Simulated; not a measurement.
# K4H4O4, r2SCAN: a self-consistent calculation at fixed positions

Program: an electronic-structure code (development build), plane waves with its own PAW datasets. The cell is a slab in vacuum. It was generated, and needn't be a real material.

## Input

Lengths are in Å, energies in eV and positions fractional. Keys for the starting density, mixing and convergence are left out.

```yaml
crystal:
  lattice:
    - [5.872312, 0.0, 0.0]
    - [-2.657462, 8.203869, 0.0]
    - [0.0, 0.0, 10.583672]
  atoms:
    - { symbol: K, position: [0.678177, 0.835916, 0.318685] }
    - { symbol: K, position: [0.649802, 0.263794, 0.266592] }
    - { symbol: K, position: [0.188442, 0.865317, 0.113278] }
    - { symbol: K, position: [0.22361, 0.46091, 0.146986] }
    - { symbol: H, position: [0.276066, 0.188977, 0.084626] }
    - { symbol: H, position: [0.098814, 0.094293, 0.26246] }
    - { symbol: H, position: [0.685683, 0.755476, 0.003339] }
    - { symbol: H, position: [0.742529, 0.612542, 0.164854] }
    - { symbol: O, position: [0.438254, 0.19096, 0.030983] }
    - { symbol: O, position: [0.977605, 0.135107, 0.222998] }
    - { symbol: O, position: [0.542103, 0.737083, 0.070555] }
    - { symbol: O, position: [0.878619, 0.567709, 0.203574] }
kpoints:
  mp_grid: { grid: [3, 3, 1], shift: [0.5, 0.5, 0.0] }
magnetization:
  spin_polarized: false
scf:
  occupations: { method: fermi_dirac }
  lower_state_search: "off"
hamiltonian:
  pseudopotentials: { kind: paw }
  xc: r2scan
basis:
  ecutwfc: 500
```

## Result

- Free energy: -8510.0655 eV per cell, -709.1721 eV per atom (its zero depends on the PAW datasets)
- Energy extrapolated to zero smearing: -8510.0640 eV per cell
- Valence electrons: 64
- k-points at the start of the run: 5
- Spin: not polarised

Electrons near each atom are the smooth valence density's integral over a sphere (radii in Å: K 1.40, H 0.66, O 0.95). The spheres may overlap, only waves up to 11 Å⁻¹ are summed, and the values aren't ionic charges.

| Atom | Electrons |
|---|---|
| K 1 | 7.81 |
| K 2 | 7.86 |
| K 3 | 7.83 |
| K 4 | 7.85 |
| H 5 | 0.81 |
| H 6 | 1.05 |
| H 7 | 0.82 |
| H 8 | 0.84 |
| O 9 | 5.61 |
| O 10 | 5.76 |
| O 11 | 5.69 |
| O 12 | 5.71 |

Long-wave Fourier components of the smooth valence density, as its integral over the cell times exp(-iG·r), in electrons:

| h k l | d, Å | Re | Im |
|---|---|---|---|
| 0 0 1 | 10.584 | 23.9 | -45.7 |
| 0 1 0 | 8.204 | 1.49 | 1.12 |
| 0 1 1 | 6.484 | -1.63 | 2.09 |
| 0 1 -1 | 6.484 | -1.05 | 0.90 |
| 1 0 0 | 5.587 | -4.39 | 3.08 |
| 1 -1 0 | 5.468 | 1.61 | 0.37 |
| 0 0 2 | 5.292 | -13.8 | -20.2 |
| 1 0 1 | 4.941 | 1.93 | -13.9 |
| 1 0 -1 | 4.941 | -10.9 | -8.57 |
| 1 -1 1 | 4.858 | 2.41 | -4.33 |
| 1 -1 -1 | 4.858 | -2.18 | -4.14 |
| 0 1 2 | 4.447 | 5.64 | 10.8 |
| 0 1 -2 | 4.447 | 0.30 | -0.57 |
| 0 2 0 | 4.102 | -11.6 | 0.04 |

This state isn't known to be the ground state.
